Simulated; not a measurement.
# YAg, PBEsol: a self-consistent calculation at fixed positions

Program: an electronic-structure code (development build), plane waves with its own PAW datasets. The cell is a known structure type with other elements put in, at an estimated volume. It was generated, and needn't be a real material.

## Input

Lengths are in Å, energies in eV and positions fractional. Keys for the starting density, mixing and convergence are left out.

```yaml
crystal:
  lattice:
    - [3.528405, 0.0, 0.0]
    - [0.0, 3.528405, 0.0]
    - [0.0, 0.0, 3.528405]
  atoms:
    - { symbol: "Y", position: [0.5, 0.5, 0.5] }
    - { symbol: Ag, position: [0.0, 0.0, 0.0] }
kpoints:
  mp_grid: { grid: [5, 5, 5], shift: [0.5, 0.5, 0.5] }
magnetization:
  spin_polarized: false
scf:
  occupations: { method: fermi_dirac }
  lower_state_search: "off"
hamiltonian:
  pseudopotentials: { kind: paw }
  xc: pbesol
basis:
  ecutwfc: 420
```

## Result

- Free energy: -11317.9684 eV per cell, -5658.9842 eV per atom (its zero depends on the PAW datasets)
- Energy extrapolated to zero smearing: -11317.9353 eV per cell
- Valence electrons: 30
- k-points at the start of the run: 10
- Spin: not polarised

Electrons near each atom are the smooth valence density's integral over a sphere (radii in Å: Y 1.40, Ag 1.40). The spheres may overlap, only waves up to 11 Å⁻¹ are summed, and the values aren't ionic charges.

| Atom | Electrons |
|---|---|
| Y 1 | 8.91 |
| Ag 2 | 18.20 |

Long-wave Fourier components of the smooth valence density, as its integral over the cell times exp(-iG·r), in electrons:

| h k l | d, Å | Re | Im |
|---|---|---|---|
| 0 0 1 | 3.528 | 7.85 | 0.00 |
| 0 1 0 | 3.528 | 7.85 | 0.00 |
| 1 0 0 | 3.528 | 7.85 | 0.00 |
| 0 1 1 | 2.495 | 14.9 | 0.00 |
| 0 1 -1 | 2.495 | 14.9 | 0.00 |
| 1 0 1 | 2.495 | 14.9 | 0.00 |
| 1 0 -1 | 2.495 | 14.9 | 0.00 |
| 1 1 0 | 2.495 | 14.9 | 0.00 |
| 1 -1 0 | 2.495 | 14.9 | 0.00 |
| 1 1 1 | 2.037 | 5.44 | 0.00 |
| 1 1 -1 | 2.037 | 5.44 | 0.00 |
| 1 -1 1 | 2.037 | 5.44 | 0.00 |
| 1 -1 -1 | 2.037 | 5.44 | 0.00 |
| 0 0 2 | 1.764 | 8.94 | 0.00 |

This state isn't known to be the ground state.
